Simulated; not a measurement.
# Ag, a composed functional: a self-consistent calculation at fixed positions

Program: an electronic-structure code (development build), plane waves with its own PAW datasets. The system is an isolated atom, molecule or cluster in a periodic box.

## Input

Lengths are in Å, energies in eV and positions fractional. Keys for the starting density, mixing and convergence are left out.

```yaml
crystal:
  lattice:
    - [9.9863, 0.0, 0.0]
    - [0.0, 9.68897, 0.0]
    - [0.0, 0.0, 9.934071]
  atoms:
    - { symbol: Ag, position: [0.5, 0.5, 0.5], spin: 1.0 }
kpoints:
  mp_grid: { grid: [1, 1, 1], shift: [0.0, 0.0, 0.0] }
magnetization:
  spin_polarized: true
scf:
  occupations: { method: fermi_dirac }
hamiltonian:
  pseudopotentials: { kind: paw }
  xc: { exchange: rpbe, correlation: pbe }
basis:
  ecutwfc: 420
```

## Result

- Free energy: -7596.5382 eV per cell, -7596.5382 eV per atom (its zero depends on the PAW datasets)
- Energy extrapolated to zero smearing: -7596.5238 eV per cell
- Valence electrons: 19
- k-points at the start of the run: 1
- Spin: collinear
- Total spin moment of the cell: about 0.9 μB

Electrons near each atom are the smooth valence density's integral over a sphere (radii in Å: Ag 1.40). The spheres may overlap, only waves up to 11 Å⁻¹ are summed, and the values aren't ionic charges. The spin moments are the program's own, from other spheres that don't overlap.

| Atom | Electrons | Spin moment, μB |
|---|---|---|
| Ag 1 | 17.79 | 0.93 |

Long-wave Fourier components of the smooth valence density, as its integral over the cell times exp(-iG·r), in electrons:

| h k l | d, Å | Re | Im |
|---|---|---|---|
| 1 0 0 | 9.986 | -18.2 | 0.00 |
| 0 0 1 | 9.934 | -18.2 | 0.00 |
| 0 1 0 | 9.689 | -18.1 | 0.00 |
| 1 0 1 | 7.043 | 17.5 | 0.00 |
| 1 0 -1 | 7.043 | 17.5 | 0.00 |
| 1 1 0 | 6.954 | 17.4 | 0.00 |
| 1 -1 0 | 6.954 | 17.4 | 0.00 |
| 0 1 1 | 6.936 | 17.4 | 0.00 |
| 0 1 -1 | 6.936 | 17.4 | 0.00 |
| 1 1 1 | 5.697 | -16.7 | 0.00 |
| 1 1 -1 | 5.697 | -16.7 | 0.00 |
| 1 -1 1 | 5.697 | -16.7 | 0.00 |
| 1 -1 -1 | 5.697 | -16.7 | 0.00 |
| 2 0 0 | 4.993 | 16.2 | 0.00 |

This state isn't known to be the ground state.
